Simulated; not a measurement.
# Br8Ti2, r2SCAN: a self-consistent calculation at fixed positions

Program: an electronic-structure code (development build), plane waves with its own PAW datasets. The cell is a known structure type with other elements put in, at an estimated volume. It was generated, and needn't be a real material.

## Input

Lengths are in Å, energies in eV and positions fractional. Keys for the starting density, mixing and convergence are left out.

```yaml
crystal:
  lattice:
    - [5.95799, 3.639792, 0.0]
    - [5.95799, -3.639792, 0.0]
    - [0.070145, 0.0, -6.182968]
  atoms:
    - { symbol: Br, position: [0.25769, 0.99429, 0.6023] }
    - { symbol: Br, position: [0.00571, 0.74231, 0.8977] }
    - { symbol: Br, position: [0.74231, 0.00571, 0.3977] }
    - { symbol: Br, position: [0.99429, 0.25769, 0.1023] }
    - { symbol: Br, position: [0.49573, 0.27109, 0.92442] }
    - { symbol: Br, position: [0.72891, 0.50427, 0.57558] }
    - { symbol: Br, position: [0.50427, 0.72891, 0.07558] }
    - { symbol: Br, position: [0.27109, 0.49573, 0.42442] }
    - { symbol: Ti, position: [0.3392, 0.6608, 0.75] }
    - { symbol: Ti, position: [0.6608, 0.3392, 0.25] }
kpoints:
  mp_grid: { grid: [3, 3, 3], shift: [0.5, 0.5, 0.5] }
magnetization:
  spin_polarized: false
scf:
  occupations: { method: fermi_dirac }
  lower_state_search: "off"
hamiltonian:
  pseudopotentials: { kind: paw }
  xc: r2scan
basis:
  ecutwfc: 500
```

## Result

- Free energy: -27364.7938 eV per cell, -2736.4794 eV per atom (its zero depends on the PAW datasets)
- Energy extrapolated to zero smearing: -27364.7937 eV per cell
- Valence electrons: 80
- k-points at the start of the run: 10
- Spin: not polarised

Electrons near each atom are the smooth valence density's integral over a sphere (radii in Å: Br 1.40, Ti 1.40). The spheres may overlap, only waves up to 11 Å⁻¹ are summed, and the values aren't ionic charges.

| Atom | Electrons |
|---|---|
| Br 1 | 6.13 |
| Br 2 | 6.13 |
| Br 3 | 6.13 |
| Br 4 | 6.13 |
| Br 5 | 6.16 |
| Br 6 | 6.16 |
| Br 7 | 6.16 |
| Br 8 | 6.16 |
| Ti 9 | 11.06 |
| Ti 10 | 11.06 |

Long-wave Fourier components of the smooth valence density, as the integral over the cell of the density times exp(-iG·r), in electrons:

| h k l | d, Å | Re | Im |
|---|---|---|---|
| 0 1 0 | 6.212 | -12.9 | 0.00 |
| 1 0 0 | 6.212 | -12.9 | 0.00 |
| 1 1 0 | 5.958 | 22.4 | 0.00 |
| 0 1 1 | 4.395 | -17.7 | 0.00 |
| 1 0 1 | 4.395 | 17.7 | 0.00 |
| 0 1 -1 | 4.369 | 16.2 | 0.00 |
| 1 0 -1 | 4.369 | -16.2 | 0.00 |
| 1 -1 0 | 3.640 | -6.17 | 0.00 |
| 1 2 0 | 3.487 | -8.90 | 0.00 |
| 2 1 0 | 3.487 | -8.90 | 0.00 |
| 1 -1 1 | 3.137 | -0.38 | 0.00 |
| 1 -1 -1 | 3.137 | 0.38 | 0.00 |
| 0 2 0 | 3.106 | -6.19 | 0.00 |
| 2 0 0 | 3.106 | -6.19 | 0.00 |

This state isn't known to be the ground state.
